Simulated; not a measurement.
# O8Mo2Cu2, PBE +U: a self-consistent calculation at fixed positions

Program: an electronic-structure code (development build), plane waves with its own PAW datasets. The cell matches entry 1535336 of the Crystallography Open Database, at 1.035 times its volume per atom.

## Input

Lengths are in Å, energies in eV and positions fractional. Keys for the starting density, mixing and convergence are left out.

```yaml
crystal:
  lattice:
    - [4.79091406, 0.0, 0.0]
    - [-0.21950854, 4.92297117, 0.0]
    - [-0.92943692, 0.06559363, 5.85729348]
  atoms:
    - { symbol: O, position: [0.7872, 0.5738, 0.3783], spin: 0.0 }
    - { symbol: O, position: [0.2128, 0.4262, 0.6217], spin: 0.0 }
    - { symbol: Mo, position: [0.03598, 0.25649, 0.32487], spin: 2.0 }
    - { symbol: Mo, position: [0.96402, 0.74351, 0.67513], spin: 2.0 }
    - { symbol: O, position: [0.2202, 0.953, 0.4055], spin: 0.0 }
    - { symbol: O, position: [0.7798, 0.047, 0.5945], spin: 0.0 }
    - { symbol: Cu, position: [0.48962, 0.24404, 0.84441], spin: 1.0 }
    - { symbol: Cu, position: [0.51038, 0.75596, 0.15559], spin: 1.0 }
    - { symbol: O, position: [0.2496, 0.4282, 0.1465], spin: 0.0 }
    - { symbol: O, position: [0.7504, 0.5718, 0.8535], spin: 0.0 }
    - { symbol: O, position: [0.7348, 0.1009, 0.1212], spin: 0.0 }
    - { symbol: O, position: [0.2652, 0.8991, 0.8788], spin: 0.0 }
kpoints:
  mp_grid: { grid: [4, 4, 3], shift: [0.5, 0.5, 0.0] }
magnetization:
  spin_polarized: true
scf:
  occupations: { method: gaussian, width: 0.1403 }
hamiltonian:
  pseudopotentials: { kind: paw }
  xc: pbe
  hubbard:
    projectors: all-electron-ortho-atomic
    sites:
      - { species: Cu, l: d, u_eff: 2.77 }
      - { species: Mo, l: d, u_eff: 2.21 }
basis:
  ecutwfc: 420
```

## Result

- Free energy: -27693.2572 eV per cell, -2307.7714 eV per atom (its zero depends on the PAW datasets)
- Energy extrapolated to zero smearing: -27693.2572 eV per cell
- Valence electrons: 114
- k-points at the start of the run: 24 (the crystal's symmetry wasn't imposed)
- Spin: collinear
- Total spin moment of the cell: about 0.0 μB

Electrons near each atom are the smooth valence density's integral over a sphere (radii in Å: O 0.95, Mo 1.40, Cu 1.40). The spheres may overlap, only waves up to 11 Å⁻¹ are summed, and the values aren't ionic charges. The spin moments are the program's own, from other spheres that don't overlap.

| Atom | Electrons | Spin moment, μB |
|---|---|---|
| O 1 | 5.73 | -0.05 |
| O 2 | 5.73 | 0.05 |
| Mo 3 | 13.80 | -0.01 |
| Mo 4 | 13.80 | 0.01 |
| O 5 | 5.70 | 0.00 |
| O 6 | 5.70 | 0.00 |
| Cu 7 | 18.74 | 0.62 |
| Cu 8 | 18.74 | -0.62 |
| O 9 | 5.73 | -0.04 |
| O 10 | 5.73 | 0.04 |
| O 11 | 5.72 | -0.01 |
| O 12 | 5.72 | 0.01 |

Long-wave Fourier components of the smooth valence density, as the integral over the cell of the density times exp(-iG·r), in electrons:

| h k l | d, Å | Re | Im |
|---|---|---|---|
| 0 0 1 | 5.857 | 6.55 | 0.00 |
| 0 1 0 | 4.923 | 0.07 | 0.00 |
| 1 0 0 | 4.728 | -9.53 | 0.00 |
| 1 0 -1 | 3.996 | -28.2 | 0.00 |
| 0 1 1 | 3.789 | 6.97 | 0.00 |
| 0 1 -1 | 3.748 | -7.12 | 0.00 |
| 1 -1 0 | 3.484 | 2.98 | 0.00 |
| 1 0 1 | 3.427 | -29.6 | 0.00 |
| 1 1 0 | 3.340 | -8.45 | 0.00 |
| 1 -1 -1 | 3.171 | -41.7 | 0.00 |
| 1 1 -1 | 3.039 | 36.2 | 0.00 |
| 0 0 2 | 2.929 | -17.6 | 0.00 |
| 1 -1 1 | 2.845 | 32.3 | 0.00 |
| 1 1 1 | 2.781 | -30.8 | 0.00 |

This state isn't known to be the ground state.
